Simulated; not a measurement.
# Cs3Se2O8H, PBE: a self-consistent calculation at fixed positions

Program: an electronic-structure code (development build), plane waves with its own PAW datasets. The cell is strained, with displaced atoms. It was generated, and needn't be a real material.

## Input

Lengths are in Å, energies in eV and positions fractional. Keys for the starting density, mixing and convergence are left out.

```yaml
crystal:
  lattice:
    - [5.455093, 3.216907, 0.017073]
    - [5.445897, -3.201216, -0.038513]
    - [3.24451, -0.063347, -7.759378]
  atoms:
    - { symbol: Cs, position: [0.006443, 0.987907, 0.00354] }
    - { symbol: Cs, position: [0.191181, 0.217058, 0.393361] }
    - { symbol: Cs, position: [0.801055, 0.813663, 0.59651] }
    - { symbol: Se, position: [0.421653, 0.428451, 0.761096] }
    - { symbol: Se, position: [0.542649, 0.583217, 0.240549] }
    - { symbol: O, position: [0.711401, 0.267302, 0.314528] }
    - { symbol: O, position: [0.753223, 0.291056, 0.694082] }
    - { symbol: O, position: [0.292711, 0.748814, 0.669766] }
    - { symbol: O, position: [0.275749, 0.675302, 0.319114] }
    - { symbol: O, position: [0.400115, 0.402918, 0.984626] }
    - { symbol: O, position: [0.608537, 0.634537, 0.003553] }
    - { symbol: O, position: [0.307283, 0.290688, 0.73277] }
    - { symbol: O, position: [0.701439, 0.731482, 0.280176] }
    - { symbol: H, position: [0.502905, 0.493317, 0.003848] }
kpoints:
  mp_grid: { grid: [4, 4, 3], shift: [0.0, 0.0, 0.5] }
magnetization:
  spin_polarized: false
scf:
  occupations: { method: fermi_dirac }
  lower_state_search: "off"
hamiltonian:
  pseudopotentials: { kind: paw }
  xc: pbe
basis:
  ecutwfc: 420
```

## Result

- Free energy: -32500.9892 eV per cell, -2321.4992 eV per atom (its zero depends on the PAW datasets)
- Energy extrapolated to zero smearing: -32500.9892 eV per cell
- Valence electrons: 108
- k-points at the start of the run: 26
- Spin: not polarised

Electrons near each atom are the smooth valence density's integral over a sphere (radii in Å: Cs 1.40, Se 1.40, O 0.95, H 0.66). The spheres may overlap, only waves up to 11 Å⁻¹ are summed, and the values aren't ionic charges.

| Atom | Electrons |
|---|---|
| Cs 1 | 6.70 |
| Cs 2 | 6.70 |
| Cs 3 | 6.69 |
| Se 4 | 17.70 |
| Se 5 | 17.62 |
| O 6 | 5.65 |
| O 7 | 5.59 |
| O 8 | 5.62 |
| O 9 | 6.01 |
| O 10 | 5.77 |
| O 11 | 5.63 |
| O 12 | 6.00 |
| O 13 | 5.56 |
| H 14 | 0.83 |

Long-wave Fourier components of the smooth valence density, as its integral over the cell times exp(-iG·r), in electrons:

| h k l | d, Å | Re | Im |
|---|---|---|---|
| 0 0 1 | 7.752 | -1.44 | -0.16 |
| 1 0 0 | 5.432 | -31.5 | -2.23 |
| 0 1 0 | 5.386 | -29.8 | 1.74 |
| 1 1 1 | 5.245 | -15.6 | -0.76 |
| 1 1 0 | 5.024 | 28.3 | 2.17 |
| 0 1 1 | 4.971 | 11.1 | 0.63 |
| 1 0 1 | 4.922 | 7.21 | 0.88 |
| 1 0 -1 | 4.090 | -19.4 | -0.98 |
| 0 1 -1 | 4.024 | -21.2 | -0.09 |
| 1 1 2 | 3.882 | -15.6 | -2.74 |
| 0 0 2 | 3.876 | -29.1 | 1.68 |
| 1 1 -1 | 3.624 | 27.8 | 0.34 |
| 0 1 2 | 3.542 | 29.5 | -0.33 |
| 1 0 2 | 3.493 | 27.9 | 0.41 |

This state isn't known to be the ground state.
